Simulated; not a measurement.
# Ba2WNiO6, PBE: a self-consistent calculation at fixed positions

Program: an electronic-structure code (development build), plane waves with its own PAW datasets. The cell is disordered. It was generated, and needn't be a real material.

## Input

Lengths are in Å, energies in eV and positions fractional. Keys for the starting density, mixing and convergence are left out.

```yaml
crystal:
  lattice:
    - [5.628197, -0.497609, 0.152875]
    - [0.914446, 4.524453, -0.006982]
    - [-0.533932, 0.406669, 5.301]
  atoms:
    - { symbol: Ba, position: [0.175905, 0.279951, 0.00649] }
    - { symbol: Ba, position: [0.480737, 0.549482, 0.496395] }
    - { symbol: W, position: [0.979916, 0.385984, 0.482816] }
    - { symbol: Ni, position: [0.905496, 0.819153, 0.769048] }
    - { symbol: O, position: [0.783329, 0.978481, 0.203165] }
    - { symbol: O, position: [0.333798, 0.754157, 0.056417] }
    - { symbol: O, position: [0.016568, 0.914172, 0.413579] }
    - { symbol: O, position: [0.245327, 0.869728, 0.745881] }
    - { symbol: O, position: [0.305606, 0.073988, 0.451033] }
    - { symbol: O, position: [0.531933, 0.076491, 0.786419] }
kpoints:
  mp_grid: { grid: [3, 4, 4], shift: [0.0, 0.0, 0.0] }
magnetization:
  spin_polarized: false
scf:
  occupations: { method: fermi_dirac }
  lower_state_search: "off"
hamiltonian:
  pseudopotentials: { kind: paw }
  xc: pbe
basis:
  ecutwfc: 420
```

## Result

- Free energy: -31510.3136 eV per cell, -3151.0314 eV per atom (its zero depends on the PAW datasets)
- Energy extrapolated to zero smearing: -31510.1602 eV per cell
- Valence electrons: 88
- k-points at the start of the run: 26
- Spin: not polarised

Electrons near each atom are the smooth valence density's integral over a sphere (radii in Å: Ba 1.40, W 1.40, Ni 1.38, O 0.95). The spheres may overlap, only waves up to 11 Å⁻¹ are summed, and the values aren't ionic charges.

| Atom | Electrons |
|---|---|
| Ba 1 | 7.69 |
| Ba 2 | 7.63 |
| W 3 | 12.34 |
| Ni 4 | 17.57 |
| O 5 | 5.38 |
| O 6 | 5.54 |
| O 7 | 5.53 |
| O 8 | 5.54 |
| O 9 | 5.56 |
| O 10 | 5.43 |

Long-wave Fourier components of the smooth valence density, as its integral over the cell times exp(-iG·r), in electrons:

| h k l | d, Å | Re | Im |
|---|---|---|---|
| 1 0 0 | 5.597 | 17.5 | -6.11 |
| 0 0 1 | 5.316 | -11.0 | 13.7 |
| 0 1 0 | 4.578 | 14.7 | 11.0 |
| 1 0 -1 | 4.031 | -2.84 | -6.40 |
| 1 1 0 | 3.764 | -3.24 | 6.53 |
| 1 0 1 | 3.699 | -9.09 | 3.41 |
| 0 1 1 | 3.582 | -6.56 | 11.7 |
| 0 1 -1 | 3.366 | 17.0 | -0.50 |
| 1 -1 0 | 3.358 | 6.10 | -3.69 |
| 1 1 -1 | 3.081 | 10.8 | 12.3 |
| 1 1 1 | 3.063 | -10.2 | 3.48 |
| 1 -1 -1 | 2.973 | -14.2 | 2.31 |
| 2 0 0 | 2.798 | 7.20 | 17.2 |
| 1 -1 1 | 2.722 | 12.4 | 7.72 |

This state isn't known to be the ground state.
